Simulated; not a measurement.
# Pt7Os, r2SCAN: a self-consistent calculation at fixed positions

Program: an electronic-structure code (development build), plane waves with its own PAW datasets. The cell is a known structure type with other elements put in, at an estimated volume. It was generated, and needn't be a real material.

## Input

Lengths are in Å, energies in eV and positions fractional. Keys for the starting density, mixing and convergence are left out.

```yaml
crystal:
  lattice:
    - [0.0, 3.890186, 3.890186]
    - [3.890186, 0.0, 3.890186]
    - [3.890186, 3.890186, 0.0]
  atoms:
    - { symbol: Pt, position: [0.5, 0.5, 0.5] }
    - { symbol: Pt, position: [0.5, 0.0, 0.0] }
    - { symbol: Pt, position: [0.5, 0.0, 0.5] }
    - { symbol: Pt, position: [0.0, 0.5, 0.5] }
    - { symbol: Pt, position: [0.0, 0.5, 0.0] }
    - { symbol: Pt, position: [0.5, 0.5, 0.0] }
    - { symbol: Pt, position: [0.0, 0.0, 0.5] }
    - { symbol: Os, position: [0.0, 0.0, 0.0] }
kpoints:
  mp_grid: { grid: [4, 4, 4], shift: [0.0, 0.0, 0.0] }
magnetization:
  spin_polarized: false
scf:
  occupations: { method: methfessel_paxton, width: 0.0389 }
  lower_state_search: "off"
hamiltonian:
  pseudopotentials: { kind: paw }
  xc: r2scan
basis:
  ecutwfc: 500
```

## Result

- Free energy: -99154.0015 eV per cell, -12394.2502 eV per atom (its zero depends on the PAW datasets)
- Energy extrapolated to zero smearing: -99154.0027 eV per cell
- Valence electrons: 142
- k-points at the start of the run: 8
- Spin: not polarised

Electrons near each atom are the smooth valence density's integral over a sphere (radii in Å: Pt 1.40, Os 1.40). The spheres may overlap, only waves up to 11 Å⁻¹ are summed, and the values aren't ionic charges.

| Atom | Electrons |
|---|---|
| Pt 1 | 17.18 |
| Pt 2 | 17.20 |
| Pt 3 | 17.20 |
| Pt 4 | 17.20 |
| Pt 5 | 17.20 |
| Pt 6 | 17.20 |
| Pt 7 | 17.20 |
| Os 8 | 14.85 |

Long-wave Fourier components of the smooth valence density, as its integral over the cell times exp(-iG·r), in electrons:

| h k l | d, Å | Re | Im |
|---|---|---|---|
| 0 1 0 | 4.492 | -2.01 | 0.00 |
| 1 0 0 | 4.492 | -2.01 | 0.00 |
| 0 0 1 | 4.492 | -2.01 | 0.00 |
| 1 1 1 | 4.492 | -2.01 | 0.00 |
| 1 1 0 | 3.890 | -1.94 | 0.00 |
| 0 1 1 | 3.890 | -1.94 | 0.00 |
| 1 0 1 | 3.890 | -1.94 | 0.00 |
| 0 1 -1 | 2.751 | -1.72 | 0.00 |
| 1 0 -1 | 2.751 | -1.72 | 0.00 |
| 1 2 1 | 2.751 | -1.72 | 0.00 |
| 1 -1 0 | 2.751 | -1.72 | 0.00 |
| 2 1 1 | 2.751 | -1.72 | 0.00 |
| 1 1 2 | 2.751 | -1.72 | 0.00 |
| 0 2 1 | 2.346 | -1.54 | 0.00 |

This state isn't known to be the ground state.
